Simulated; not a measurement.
# Ag2Fe2S4, LDA with spin-orbit coupling: a self-consistent calculation at fixed positions

Program: an electronic-structure code (development build), plane waves with its own PAW datasets. The cell is strained, with displaced atoms. It was generated, and needn't be a real material.

## Input

Lengths are in Å, energies in eV and positions fractional. Keys for the starting density, mixing and convergence are left out.

```yaml
crystal:
  lattice:
    - [0.010108, 5.368833, -0.004111]
    - [5.337979, 0.010108, -0.002774]
    - [2.67681, 2.693572, -5.415082]
  atoms:
    - { symbol: Ag, position: [0.982867, 0.008782, 0.012793] }
    - { symbol: Ag, position: [0.73323, 0.256155, 0.516763] }
    - { symbol: Fe, position: [0.494561, 0.484326, 0.991246] }
    - { symbol: Fe, position: [0.248984, 0.753959, 0.508079] }
    - { symbol: S, position: [0.387324, 0.424867, 0.746036] }
    - { symbol: S, position: [0.615769, 0.139871, 0.244806] }
    - { symbol: S, position: [0.862485, 0.844418, 0.760397] }
    - { symbol: S, position: [0.16196, 0.605679, 0.264627] }
kpoints:
  mp_grid: { grid: [4, 4, 4], shift: [0.0, 0.5, 0.0] }
magnetization:
  noncollinear: true
  spin_orbit: true
scf:
  occupations: { method: methfessel_paxton, width: 0.0216 }
hamiltonian:
  pseudopotentials: { kind: paw_fr }
  xc: lda
basis:
  ecutwfc: 420
```

## Result

- Free energy: -27239.6325 eV per cell, -3404.9541 eV per atom (its zero depends on the PAW datasets)
- Energy extrapolated to zero smearing: -27239.6324 eV per cell
- Valence electrons: 94
- k-points at the start of the run: 32
- Spin: spinor wavefunctions, with every site's spin moment under 0.01 μB

Electrons near each atom are the smooth valence density's integral over a sphere (radii in Å: Ag 1.40, Fe 1.40, S 1.32). The spheres may overlap, only waves up to 11 Å⁻¹ are summed, and the values aren't ionic charges.

| Atom | Electrons |
|---|---|
| Ag 1 | 18.20 |
| Ag 2 | 18.27 |
| Fe 3 | 16.09 |
| Fe 4 | 15.84 |
| S 5 | 5.62 |
| S 6 | 5.49 |
| S 7 | 5.40 |
| S 8 | 5.36 |

Long-wave Fourier components of the smooth valence density, as its integral over the cell times exp(-iG·r), in electrons:

| h k l | d, Å | Re | Im |
|---|---|---|---|
| 0 0 1 | 5.412 | -0.04 | 1.91 |
| 1 0 1 | 4.812 | 1.48 | -1.72 |
| 1 0 0 | 4.807 | -0.97 | 2.98 |
| 0 1 1 | 4.789 | 1.76 | -3.12 |
| 0 1 0 | 4.785 | -0.19 | -3.37 |
| 1 1 1 | 3.792 | 0.07 | 3.24 |
| 1 -1 0 | 3.778 | 0.08 | 0.19 |
| 1 1 2 | 3.108 | 47.1 | -12.4 |
| 1 1 0 | 3.103 | 49.5 | 13.4 |
| 1 -1 1 | 3.098 | 49.3 | 11.6 |
| 1 -1 -1 | 3.097 | 48.1 | -4.81 |
| 1 0 2 | 2.997 | 2.60 | -0.29 |
| 1 0 -1 | 2.992 | 3.66 | 1.82 |
| 0 1 2 | 2.990 | -0.04 | -6.69 |

A later search on this cell and these settings reached a lower state, so the state above isn't the ground state.
